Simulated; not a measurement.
# Sb2Na6, a composed functional: a self-consistent calculation at fixed positions

Program: an electronic-structure code (development build), plane waves with its own PAW datasets. The cell is strained, with displaced atoms. It was generated, and needn't be a real material.

## Input

Lengths are in Å, energies in eV and positions fractional. Keys for the starting density, mixing and convergence are left out.

```yaml
crystal:
  lattice:
    - [5.230662, 0.036859, -0.115757]
    - [-2.58341, 4.732931, 0.055289]
    - [-0.205271, -0.005302, 9.177925]
  atoms:
    - { symbol: Sb, position: [0.338884, 0.684326, 0.250572] }
    - { symbol: Sb, position: [0.666929, 0.349393, 0.747594] }
    - { symbol: Na, position: [0.049297, 0.048436, 0.234219] }
    - { symbol: Na, position: [0.993815, 0.996149, 0.721434] }
    - { symbol: Na, position: [0.332864, 0.619605, 0.58733] }
    - { symbol: Na, position: [0.677918, 0.314035, 0.08915] }
    - { symbol: Na, position: [0.32425, 0.648221, 0.925287] }
    - { symbol: Na, position: [0.699207, 0.363655, 0.424256] }
kpoints:
  mp_grid: { grid: [3, 3, 1], shift: [0, 0, 0] }
magnetization:
  spin_polarized: false
scf:
  occupations: { method: methfessel_paxton, width: 0.0248 }
hamiltonian:
  pseudopotentials: { kind: paw }
  xc: { exchange: pbe, correlation: pbe, exx: { coeff: 0.377 } }
basis:
  ecutwfc: 420
```

## Result

The hybrid ran on the mesh above. Its free energy and density were then corrected to a 4×4×2 mesh, by adding the change that a PBE run showed between the two meshes.

- Free energy: -21904.6756 eV per cell, -2738.0845 eV per atom (its zero depends on the PAW datasets)
- Valence electrons: 84
- k-points at the start of the run: 5
- Spin: not polarised

Electrons near each atom are the smooth valence density's integral over a sphere (radii in Å: Sb 1.40, Na 1.40). The spheres may overlap, only waves up to 11 Å⁻¹ are summed, and the values aren't ionic charges.

| Atom | Electrons |
|---|---|
| Sb 1 | 13.15 |
| Sb 2 | 13.16 |
| Na 3 | 8.30 |
| Na 4 | 8.29 |
| Na 5 | 8.28 |
| Na 6 | 8.25 |
| Na 7 | 8.25 |
| Na 8 | 8.26 |

Long-wave Fourier components of the smooth valence density, as its integral over the cell times exp(-iG·r), in electrons:

| h k l | d, Å | Re | Im |
|---|---|---|---|
| 0 0 1 | 9.171 | -0.97 | -0.22 |
| 0 1 0 | 4.751 | -15.2 | -2.28 |
| 1 0 0 | 4.606 | -10.4 | -1.12 |
| 0 0 2 | 4.586 | -22.7 | -5.74 |
| 1 -1 0 | 4.553 | -10.4 | 0.95 |
| 0 1 -1 | 4.220 | -3.66 | 2.94 |
| 0 1 1 | 4.217 | 7.72 | -2.84 |
| 1 0 -1 | 4.183 | 7.79 | -1.39 |
| 1 -1 -1 | 4.142 | -9.49 | -2.79 |
| 1 0 1 | 4.053 | -9.51 | -1.44 |
| 1 -1 1 | 4.017 | 3.75 | 4.30 |
| 1 0 -2 | 3.316 | -8.96 | 3.86 |
| 0 1 -2 | 3.300 | -9.64 | 4.16 |
| 0 1 2 | 3.298 | -14.4 | -3.13 |

This state isn't known to be the ground state.
